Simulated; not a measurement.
# Ba2F2Zn2Sb2, a composed functional: a self-consistent calculation at fixed positions

Program: an electronic-structure code (development build), plane waves with its own PAW datasets. The cell matches entry 7203813 of the Crystallography Open Database, at 1.004 times its volume per atom.

## Input

Lengths are in Å, energies in eV and positions fractional. Keys for the starting density, mixing and convergence are left out.

```yaml
crystal:
  lattice:
    - [4.444201, 0.0, 0.0]
    - [0.0, 4.444201, 0.0]
    - [0.0, 0.0, 9.791801]
  atoms:
    - { symbol: Ba, position: [0.75, 0.75, 0.35079] }
    - { symbol: Ba, position: [0.25, 0.25, 0.64921] }
    - { symbol: F, position: [0.25, 0.75, 0.5] }
    - { symbol: F, position: [0.75, 0.25, 0.5] }
    - { symbol: Zn, position: [0.25, 0.75, 0.0] }
    - { symbol: Zn, position: [0.75, 0.25, 0.0] }
    - { symbol: Sb, position: [0.25, 0.25, 0.16604] }
    - { symbol: Sb, position: [0.75, 0.75, 0.83396] }
kpoints:
  mp_grid: { grid: [3, 3, 1], shift: [0, 0, 0] }
magnetization:
  spin_polarized: false
scf:
  occupations: { method: methfessel_paxton, width: 0.012 }
hamiltonian:
  pseudopotentials: { kind: paw }
  xc:
    exchange: pbe
    correlation: pbe
    exx: [{ coeff: 0.187, omega: 1.089 }, { coeff: 0.108 }]
basis:
  ecutwfc: 420
```

## Result

The hybrid ran on the mesh above. Its free energy and density were then corrected to a 4×4×2 mesh, by adding the change that a PBE run showed between the two meshes.

- Free energy: -33142.6703 eV per cell, -4142.8338 eV per atom (its zero depends on the PAW datasets)
- Valence electrons: 88
- k-points at the start of the run: 3
- Spin: not polarised

Electrons near each atom are the smooth valence density's integral over a sphere (radii in Å: Ba 1.40, F 0.96, Zn 1.40, Sb 1.40). The spheres may overlap, only waves up to 11 Å⁻¹ are summed, and the values aren't ionic charges.

| Atom | Electrons |
|---|---|
| Ba 1 | 7.35 |
| Ba 2 | 7.35 |
| F 3 | 6.73 |
| F 4 | 6.73 |
| Zn 5 | 11.17 |
| Zn 6 | 11.17 |
| Sb 7 | 13.23 |
| Sb 8 | 13.23 |

Long-wave Fourier components of the smooth valence density, as its integral over the cell times exp(-iG·r), in electrons:

| h k l | d, Å | Re | Im |
|---|---|---|---|
| 0 0 1 | 9.792 | 13.1 | 0.00 |
| 0 0 2 | 4.896 | 17.8 | 0.00 |
| 0 1 1 | 4.047 | -10.6 | 0.00 |
| 0 1 -1 | 4.047 | 10.6 | 0.00 |
| 1 0 1 | 4.047 | -10.6 | 0.00 |
| 1 0 -1 | 4.047 | 10.6 | 0.00 |
| 0 1 2 | 3.291 | -24.3 | 0.00 |
| 0 1 -2 | 3.291 | 24.3 | 0.00 |
| 1 0 2 | 3.291 | -24.3 | 0.00 |
| 1 0 -2 | 3.291 | 24.3 | 0.00 |
| 0 0 3 | 3.264 | -5.52 | 0.00 |
| 1 1 0 | 3.143 | 2.74 | 0.00 |
| 1 -1 0 | 3.143 | -2.74 | 0.00 |
| 1 1 1 | 2.992 | 0.88 | 0.00 |

This state isn't known to be the ground state.
